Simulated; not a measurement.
# Se4Na2Au2, r2SCAN: a self-consistent calculation at fixed positions

Program: an electronic-structure code (development build), plane waves with its own PAW datasets. The cell is a known structure type with other elements put in, then strained and with its atoms displaced. It was generated, and needn't be a real material.

## Input

Lengths are in Å, energies in eV and positions fractional. Keys for the starting density, mixing and convergence are left out.

```yaml
crystal:
  lattice:
    - [-0.018129, -0.0146, 5.531767]
    - [6.854762, -0.138826, -0.020982]
    - [3.316166, 5.539239, -2.791015]
  atoms:
    - { symbol: Se, position: [0.87172, 0.060296, 0.248992] }
    - { symbol: Se, position: [0.660366, 0.902613, 0.755099] }
    - { symbol: Se, position: [0.133998, 0.355656, 0.766726] }
    - { symbol: Se, position: [0.36795, 0.687683, 0.227241] }
    - { symbol: Na, position: [0.360622, 0.742421, 0.586341] }
    - { symbol: Na, position: [0.692215, 0.319314, 0.411925] }
    - { symbol: Au, position: [0.976844, 0.987029, 0.030118] }
    - { symbol: Au, position: [0.500825, 0.997346, 0.988209] }
kpoints:
  mp_grid: { grid: [4, 3, 3], shift: [0.5, 0.0, 0.0] }
magnetization:
  spin_polarized: false
scf:
  occupations: { method: fermi_dirac }
  lower_state_search: "off"
hamiltonian:
  pseudopotentials: { kind: paw }
  xc: r2scan
basis:
  ecutwfc: 500
```

## Result

- Free energy: -51214.6721 eV per cell, -6401.8340 eV per atom (its zero depends on the PAW datasets)
- Energy extrapolated to zero smearing: -51214.5750 eV per cell
- Valence electrons: 120
- k-points at the start of the run: 18
- Spin: not polarised

Electrons near each atom are the smooth valence density's integral over a sphere (radii in Å: Se 1.40, Na 1.40, Au 1.40). The spheres may overlap, only waves up to 11 Å⁻¹ are summed, and the values aren't ionic charges.

| Atom | Electrons |
|---|---|
| Se 1 | 15.66 |
| Se 2 | 15.32 |
| Se 3 | 14.94 |
| Se 4 | 15.24 |
| Na 5 | 8.58 |
| Na 6 | 8.34 |
| Au 7 | 18.48 |
| Au 8 | 18.22 |

Long-wave Fourier components of the smooth valence density, as the integral over the cell of the density times exp(-iG·r), in electrons:

| h k l | d, Å | Re | Im |
|---|---|---|---|
| 0 1 0 | 5.955 | 39.9 | 7.27 |
| 0 1 1 | 5.737 | 37.4 | -3.38 |
| 0 0 1 | 5.598 | 22.7 | -1.76 |
| 1 0 -1 | 4.970 | -0.08 | 2.87 |
| 1 0 0 | 4.949 | -5.81 | 4.76 |
| 1 -1 -1 | 4.317 | 15.7 | 5.48 |
| 1 1 0 | 4.290 | 11.9 | 3.22 |
| 1 1 -1 | 3.456 | -10.8 | 54.9 |
| 1 -1 0 | 3.456 | -8.01 | 46.1 |
| 0 2 1 | 3.425 | -1.23 | -2.95 |
| 1 -1 -2 | 3.383 | -16.5 | -38.3 |
| 1 1 1 | 3.356 | -11.5 | -41.6 |
| 0 1 -1 | 3.336 | 24.5 | 5.47 |
| 0 1 2 | 3.221 | 29.4 | -7.00 |

This state isn't known to be the ground state.
